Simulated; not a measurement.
# CuI, PBEsol: a self-consistent calculation at fixed positions

Program: an electronic-structure code (development build), plane waves with its own PAW datasets. The cell matches entry 9004456 of the Crystallography Open Database, at 1.005 times its volume per atom.

## Input

Lengths are in Å, energies in eV and positions fractional. Keys for the starting density, mixing and convergence are left out.

```yaml
crystal:
  lattice:
    - [0.0, 3.036968, 3.036968]
    - [3.036968, 0.0, 3.036968]
    - [3.036968, 3.036968, 0.0]
  atoms:
    - { symbol: Cu, position: [0.0, 0.0, 0.0] }
    - { symbol: I, position: [0.25, 0.25, 0.25] }
kpoints:
  mp_grid: { grid: [5, 5, 5], shift: [0.0, 0.0, 0.0] }
magnetization:
  spin_polarized: false
scf:
  occupations: { method: cold, width: 0.2343 }
  lower_state_search: "off"
hamiltonian:
  pseudopotentials: { kind: paw }
  xc: pbesol
basis:
  ecutwfc: 420
```

## Result

- Free energy: -14021.2463 eV per cell, -7010.6231 eV per atom (its zero depends on the PAW datasets)
- Energy extrapolated to zero smearing: -14021.2463 eV per cell
- Valence electrons: 36
- k-points at the start of the run: 10
- Spin: not polarised

Electrons near each atom are the smooth valence density's integral over a sphere (radii in Å: Cu 1.40, I 1.40). The spheres may overlap, only waves up to 11 Å⁻¹ are summed, and the values aren't ionic charges.

| Atom | Electrons |
|---|---|
| Cu 1 | 18.41 |
| I 2 | 15.20 |

Long-wave Fourier components of the smooth valence density, as its integral over the cell times exp(-iG·r), in electrons:

| h k l | d, Å | Re | Im |
|---|---|---|---|
| 0 0 1 | 3.507 | 15.5 | -11.4 |
| 0 1 0 | 3.507 | 15.5 | -11.4 |
| 1 0 0 | 3.507 | 15.5 | -11.4 |
| 1 1 1 | 3.507 | 15.5 | 11.4 |
| 0 1 1 | 3.037 | 4.46 | 0.00 |
| 1 0 1 | 3.037 | 4.46 | 0.00 |
| 1 1 0 | 3.037 | 4.46 | 0.00 |
| 0 1 -1 | 2.147 | 19.2 | 0.00 |
| 1 0 -1 | 2.147 | 19.2 | 0.00 |
| 1 1 2 | 2.147 | 19.2 | 0.00 |
| 1 2 1 | 2.147 | 19.2 | 0.00 |
| 1 -1 0 | 2.147 | 19.2 | 0.00 |
| 2 1 1 | 2.147 | 19.2 | 0.00 |
| 0 1 2 | 1.831 | 10.6 | 5.72 |

This state isn't known to be the ground state.
